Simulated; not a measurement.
# SmCuGa3, PBE: a self-consistent calculation at fixed positions

Program: an electronic-structure code (development build), plane waves with its own PAW datasets. The cell is strained, with displaced atoms. It was generated, and needn't be a real material.

## Input

Lengths are in Å, energies in eV and positions fractional. Keys for the starting density, mixing and convergence are left out.

```yaml
crystal:
  lattice:
    - [-0.040279, 4.239311, -0.02184]
    - [4.183426, -0.040279, -0.017693]
    - [2.094109, 2.127334, -5.458859]
  atoms:
    - { symbol: Sm, position: [0.159541, 0.155504, 0.692158] }
    - { symbol: Cu, position: [0.48363, 0.498638, 0.971498] }
    - { symbol: Ga, position: [0.876508, 0.375886, 0.214776] }
    - { symbol: Ga, position: [0.383446, 0.916516, 0.194119] }
    - { symbol: Ga, position: [0.749675, 0.756073, 0.494416] }
kpoints:
  mp_grid: { grid: [5, 5, 4], shift: [0.0, 0.0, 0.0] }
magnetization:
  spin_polarized: false
scf:
  occupations: { method: fermi_dirac }
  lower_state_search: "off"
hamiltonian:
  pseudopotentials: { kind: paw }
  xc: pbe
basis:
  ecutwfc: 420
```

## Result

- Free energy: -26216.4759 eV per cell, -5243.2952 eV per atom (its zero depends on the PAW datasets)
- Energy extrapolated to zero smearing: -26216.0536 eV per cell
- Valence electrons: 74
- k-points at the start of the run: 51
- Spin: not polarised

Electrons near each atom are the smooth valence density's integral over a sphere (radii in Å: Sm 1.40, Cu 1.40, Ga 1.40). The spheres may overlap, only waves up to 11 Å⁻¹ are summed, and the values aren't ionic charges.

| Atom | Electrons |
|---|---|
| Sm 1 | 13.62 |
| Cu 2 | 18.72 |
| Ga 3 | 12.13 |
| Ga 4 | 12.14 |
| Ga 5 | 12.23 |

Long-wave Fourier components of the smooth valence density, as its integral over the cell times exp(-iG·r), in electrons:

| h k l | d, Å | Re | Im |
|---|---|---|---|
| 0 0 1 | 5.439 | 7.55 | -7.16 |
| 1 0 1 | 3.963 | -9.16 | -6.96 |
| 1 0 0 | 3.936 | -10.6 | -0.08 |
| 0 1 1 | 3.915 | -10.5 | -5.60 |
| 0 1 0 | 3.893 | -8.15 | -0.81 |
| 1 -1 0 | 3.006 | 14.2 | -0.34 |
| 1 1 1 | 2.949 | 13.4 | 1.56 |
| 1 0 2 | 2.769 | -22.7 | 5.06 |
| 0 1 2 | 2.751 | -20.9 | 5.59 |
| 1 0 -1 | 2.741 | -23.2 | -9.86 |
| 0 1 -1 | 2.728 | -18.9 | -6.86 |
| 0 0 2 | 2.719 | 1.50 | -8.94 |
| 1 -1 1 | 2.632 | -4.05 | 25.5 |
| 1 -1 -1 | 2.630 | -0.78 | -24.6 |

This state isn't known to be the ground state.
